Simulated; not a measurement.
# Nd2Mg6, PBE: a self-consistent calculation at fixed positions

Program: an electronic-structure code (development build), plane waves with its own PAW datasets. The cell matches entry 1523650 of the Crystallography Open Database, at 1.006 times its volume per atom.

## Input

Lengths are in Å, energies in eV and positions fractional. Keys for the starting density, mixing and convergence are left out.

```yaml
crystal:
  lattice:
    - [3.70231247, 3.70231247, 7.40462494]
    - [7.40462494, 3.70231247, 3.70231247]
    - [3.70231247, 7.40462494, 3.70231247]
  atoms:
    - { symbol: Nd, position: [0.0, 0.0, 0.0], spin: 3.0 }
    - { symbol: Nd, position: [0.5, 0.5, 0.5], spin: -3.0 }
    - { symbol: Mg, position: [0.25, 0.25, 0.25] }
    - { symbol: Mg, position: [0.75, 0.75, 0.75] }
    - { symbol: Mg, position: [0.125, 0.125, 0.125] }
    - { symbol: Mg, position: [0.625, 0.625, 0.625] }
    - { symbol: Mg, position: [0.375, 0.375, 0.375] }
    - { symbol: Mg, position: [0.875, 0.875, 0.875] }
kpoints:
  mp_grid: { grid: [4, 4, 4], shift: [0.5, 0.5, 0.5] }
magnetization:
  spin_polarized: true
scf:
  occupations: { method: fermi_dirac }
hamiltonian:
  pseudopotentials: { kind: paw }
  xc: pbe
basis:
  ecutwfc: 420
```

## Result

- Free energy: -26205.6515 eV per cell, -3275.7064 eV per atom (its zero depends on the PAW datasets)
- Energy extrapolated to zero smearing: -26205.4986 eV per cell
- Valence electrons: 88
- k-points at the start of the run: 32 (the crystal's symmetry wasn't imposed)
- Spin: collinear
- Total spin moment of the cell: about 0.0 μB

Electrons near each atom are the smooth valence density's integral over a sphere (radii in Å: Nd 1.40, Mg 1.40). The spheres may overlap, only waves up to 11 Å⁻¹ are summed, and the values aren't ionic charges. The spin moments are the program's own, from other spheres that don't overlap.

| Atom | Electrons | Spin moment, μB |
|---|---|---|
| Nd 1 | 11.63 | 3.46 |
| Nd 2 | 11.63 | -3.45 |
| Mg 3 | 8.86 | 0.00 |
| Mg 4 | 8.86 | 0.00 |
| Mg 5 | 8.96 | -0.02 |
| Mg 6 | 8.96 | 0.02 |
| Mg 7 | 8.96 | 0.02 |
| Mg 8 | 8.96 | -0.02 |

Long-wave Fourier components of the smooth valence density, as its integral over the cell times exp(-iG·r), in electrons:

| h k l | d, Å | Re | Im |
|---|---|---|---|
| 0 1 1 | 4.275 | 2.15 | 0.00 |
| 1 0 1 | 4.275 | 2.15 | 0.00 |
| 1 1 0 | 4.275 | 2.15 | 0.00 |
| 2 2 2 | 4.275 | 2.14 | 0.00 |
| 2 1 1 | 3.702 | 0.93 | 0.00 |
| 1 1 2 | 3.702 | 0.93 | 0.00 |
| 1 2 1 | 3.702 | 0.93 | 0.00 |
| 1 0 -1 | 2.618 | 50.6 | 0.00 |
| 1 -1 0 | 2.618 | 50.6 | 0.00 |
| 0 1 -1 | 2.618 | 50.6 | 0.00 |
| 3 3 2 | 2.618 | 50.6 | 0.00 |
| 2 3 3 | 2.618 | 50.6 | 0.00 |
| 3 2 3 | 2.618 | 50.6 | 0.00 |
| 2 0 0 | 2.233 | -3.81 | 0.00 |

This state isn't known to be the ground state. An open f shell has many self-consistent states, and a run often ends in a higher one.
